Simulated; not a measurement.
# KVF3, r2SCAN with spin-orbit coupling: a self-consistent calculation at fixed positions

Program: an electronic-structure code (development build), plane waves with its own PAW datasets. The cell is a known structure type with other elements put in, at an estimated volume. It was generated, and needn't be a real material.

## Input

Lengths are in Å, energies in eV and positions fractional. Keys for the starting density, mixing and convergence are left out.

```yaml
crystal:
  lattice:
    - [3.997236, 0.0, 0.0]
    - [0.0, 3.997236, 0.0]
    - [0.0, 0.0, 3.997236]
  atoms:
    - { symbol: K, position: [0.0, 0.0, 0.0] }
    - { symbol: V, position: [0.5, 0.5, 0.5], spin: 2, spin_axis: [1.0, 0.0, 0.0] }
    - { symbol: F, position: [0.5, 0.5, 0.0] }
    - { symbol: F, position: [0.0, 0.5, 0.5] }
    - { symbol: F, position: [0.5, 0.0, 0.5] }
kpoints:
  mp_grid: { grid: [5, 5, 5], shift: [0.0, 0.0, 0.0] }
magnetization:
  noncollinear: true
  spin_orbit: true
scf:
  occupations: { method: methfessel_paxton, width: 0.0124 }
hamiltonian:
  pseudopotentials: { kind: paw_fr }
  xc: r2scan
basis:
  ecutwfc: 500
```

## Result

- Free energy: -6893.8740 eV per cell, -1378.7748 eV per atom (its zero depends on the PAW datasets)
- Energy extrapolated to zero smearing: -6893.8740 eV per cell
- Valence electrons: 43
- k-points at the start of the run: 18
- Spin: spinor wavefunctions
- Total spin moment of the cell: about (3.0, 0.0, 0.0) μB

Electrons near each atom are the smooth valence density's integral over a sphere (radii in Å: K 1.40, V 1.40, F 0.96). The spheres may overlap, only waves up to 11 Å⁻¹ are summed, and the values aren't ionic charges. The spin moments are the program's own, under a smooth weight round each atom that overlaps its neighbours', so an atom can show some of a neighbour's spin and they needn't add up to the total.

| Atom | Electrons | Spin moment (x, y, z), μB |
|---|---|---|
| K 1 | 7.86 | 0.01, 0.00, 0.00 |
| V 2 | 12.78 | 2.42, 0.00, 0.00 |
| F 3 | 6.80 | 0.29, 0.00, 0.00 |
| F 4 | 6.80 | 0.29, 0.00, 0.00 |
| F 5 | 6.80 | 0.29, 0.00, 0.00 |

Long-wave Fourier components of the smooth valence density, as its integral over the cell times exp(-iG·r), in electrons:

| h k l | d, Å | Re | Im |
|---|---|---|---|
| 0 0 1 | 3.997 | -9.80 | 0.00 |
| 0 1 0 | 3.997 | -9.80 | 0.00 |
| 1 0 0 | 3.997 | -9.80 | 0.00 |
| 0 1 1 | 2.826 | 7.50 | 0.00 |
| 0 1 -1 | 2.826 | 7.50 | 0.00 |
| 1 0 1 | 2.826 | 7.50 | 0.00 |
| 1 0 -1 | 2.826 | 7.50 | 0.00 |
| 1 1 0 | 2.826 | 7.50 | 0.00 |
| 1 -1 0 | 2.826 | 7.50 | 0.00 |
| 1 1 1 | 2.308 | 10.7 | 0.00 |
| 1 1 -1 | 2.308 | 10.7 | 0.00 |
| 1 -1 1 | 2.308 | 10.7 | 0.00 |
| 1 -1 -1 | 2.308 | 10.7 | 0.00 |
| 0 0 2 | 1.999 | 20.8 | 0.00 |

This state isn't known to be the ground state.
